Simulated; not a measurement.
# Gd3O6DyH2, PBE: a self-consistent calculation at fixed positions

Program: an electronic-structure code (development build), plane waves with its own PAW datasets. The cell is a stack of two films. It was generated, and needn't be a real material.

## Input

Lengths are in Å, energies in eV and positions fractional. Keys for the starting density, mixing and convergence are left out.

```yaml
crystal:
  lattice:
    - [3.755198, 0.122455, 0.099063]
    - [1.77155, -3.106631, 0.054026]
    - [0.36384, -0.019063, 14.024592]
  atoms:
    - { symbol: Gd, position: [0.047328, 0.335514, 0.212308] }
    - { symbol: Gd, position: [0.369908, 0.687655, 0.447975] }
    - { symbol: Gd, position: [0.717872, 0.996941, 0.691811] }
    - { symbol: O, position: [0.049824, 0.340545, 0.030725] }
    - { symbol: O, position: [0.39639, 0.666543, 0.266965] }
    - { symbol: O, position: [0.724055, 0.985664, 0.509847] }
    - { symbol: O, position: [0.731396, 0.994664, 0.146796] }
    - { symbol: O, position: [0.066178, 0.326668, 0.392194] }
    - { symbol: O, position: [0.391706, 0.672137, 0.630055] }
    - { symbol: Dy, position: [0.014796, 0.787434, 0.861021] }
    - { symbol: H, position: [0.340663, 0.121517, 0.910344] }
    - { symbol: H, position: [0.69883, 0.42141, 0.808204] }
kpoints:
  mp_grid: { grid: [5, 6, 2], shift: [0.0, 0.0, 0.0] }
magnetization:
  spin_polarized: false
scf:
  occupations: { method: fermi_dirac }
  lower_state_search: "off"
hamiltonian:
  pseudopotentials: { kind: paw }
  xc: pbe
basis:
  ecutwfc: 420
```

## Result

- Free energy: -42020.3295 eV per cell, -3501.6941 eV per atom (its zero depends on the PAW datasets)
- Energy extrapolated to zero smearing: -42019.0618 eV per cell
- Valence electrons: 112
- k-points at the start of the run: 32
- Spin: not polarised

Electrons near each atom are the smooth valence density's integral over a sphere (radii in Å: Gd 1.40, O 0.95, Dy 1.40, H 0.66). The spheres may overlap, only waves up to 11 Å⁻¹ are summed, and the values aren't ionic charges.

| Atom | Electrons |
|---|---|
| Gd 1 | 15.92 |
| Gd 2 | 15.97 |
| Gd 3 | 16.06 |
| O 4 | 5.28 |
| O 5 | 5.61 |
| O 6 | 5.60 |
| O 7 | 5.47 |
| O 8 | 5.63 |
| O 9 | 5.62 |
| Dy 10 | 17.99 |
| H 11 | 0.62 |
| H 12 | 0.69 |

Long-wave Fourier components of the smooth valence density, as its integral over the cell times exp(-iG·r), in electrons:

| h k l | d, Å | Re | Im |
|---|---|---|---|
| 0 0 1 | 14.010 | -10.8 | -0.75 |
| 0 0 2 | 7.005 | -12.0 | 3.62 |
| 0 0 3 | 4.670 | -16.8 | 0.69 |
| 0 0 4 | 3.502 | -2.90 | 26.0 |
| 1 0 0 | 3.320 | 13.5 | -1.39 |
| 1 0 1 | 3.263 | 8.64 | 0.17 |
| 1 0 -1 | 3.200 | 36.8 | 4.86 |
| 0 1 0 | 3.163 | 4.32 | 13.6 |
| 1 1 0 | 3.133 | 3.35 | 10.9 |
| 0 1 1 | 3.089 | -17.1 | 9.75 |
| 1 1 1 | 3.088 | -37.9 | 12.7 |
| 0 1 -1 | 3.082 | 17.2 | -26.1 |
| 1 0 2 | 3.052 | 7.88 | 2.98 |
| 1 1 -1 | 3.028 | 14.7 | -3.02 |

This state isn't known to be the ground state.
